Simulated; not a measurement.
# Cs2H4Ca, PBE: a self-consistent calculation at fixed positions

Program: an electronic-structure code (development build), plane waves with its own PAW datasets. The cell is a known structure type with other elements put in, at an estimated volume. It was generated, and needn't be a real material.

## Input

Lengths are in Å, energies in eV and positions fractional. Keys for the starting density, mixing and convergence are left out.

```yaml
crystal:
  lattice:
    - [0.0, 4.400262, 0.0]
    - [4.400262, 0.0, 0.0]
    - [2.200131, 2.200131, -7.5111]
  atoms:
    - { symbol: Cs, position: [0.358, 0.358, 0.284] }
    - { symbol: Cs, position: [0.642, 0.642, 0.716] }
    - { symbol: H, position: [0.5, 0.0, 0.0] }
    - { symbol: H, position: [0.0, 0.5, 0.0] }
    - { symbol: Ca, position: [0.0, 0.0, 0.0] }
    - { symbol: H, position: [0.137, 0.137, 0.726] }
    - { symbol: H, position: [0.863, 0.863, 0.274] }
kpoints:
  mp_grid: { grid: [4, 4, 3], shift: [0.0, 0.0, 0.0] }
magnetization:
  spin_polarized: false
scf:
  occupations: { method: fermi_dirac, width: 0.0131 }
  lower_state_search: "off"
hamiltonian:
  pseudopotentials: { kind: paw }
  xc: pbe
basis:
  ecutwfc: 420
```

## Result

- Free energy: -13223.8581 eV per cell, -1889.1226 eV per atom (its zero depends on the PAW datasets)
- Energy extrapolated to zero smearing: -13223.8581 eV per cell
- Valence electrons: 32
- k-points at the start of the run: 17
- Spin: not polarised

Electrons near each atom are the smooth valence density's integral over a sphere (radii in Å: Cs 1.40, H 0.66, Ca 1.40). The spheres may overlap, only waves up to 11 Å⁻¹ are summed, and the values aren't ionic charges.

| Atom | Electrons |
|---|---|
| Cs 1 | 6.70 |
| Cs 2 | 6.70 |
| H 3 | 0.67 |
| H 4 | 0.67 |
| Ca 5 | 8.58 |
| H 6 | 0.65 |
| H 7 | 0.65 |

Long-wave Fourier components of the smooth valence density, as its integral over the cell times exp(-iG·r), in electrons:

| h k l | d, Å | Re | Im |
|---|---|---|---|
| 0 0 1 | 7.511 | 7.50 | 0.00 |
| 0 1 0 | 4.223 | 2.19 | 0.00 |
| 0 1 1 | 4.223 | 2.19 | 0.00 |
| 1 0 0 | 4.223 | 2.19 | 0.00 |
| 1 0 1 | 4.223 | 2.19 | 0.00 |
| 0 0 2 | 3.756 | -1.31 | 0.00 |
| 0 1 -1 | 3.305 | 10.9 | 0.00 |
| 1 0 -1 | 3.305 | 10.9 | 0.00 |
| 0 1 2 | 3.305 | 10.9 | 0.00 |
| 1 0 2 | 3.305 | 10.9 | 0.00 |
| 1 1 1 | 3.111 | 12.3 | 0.00 |
| 1 -1 0 | 3.111 | 12.3 | 0.00 |
| 1 1 0 | 2.875 | 2.34 | 0.00 |
| 1 1 2 | 2.875 | 2.34 | 0.00 |

This state isn't known to be the ground state.
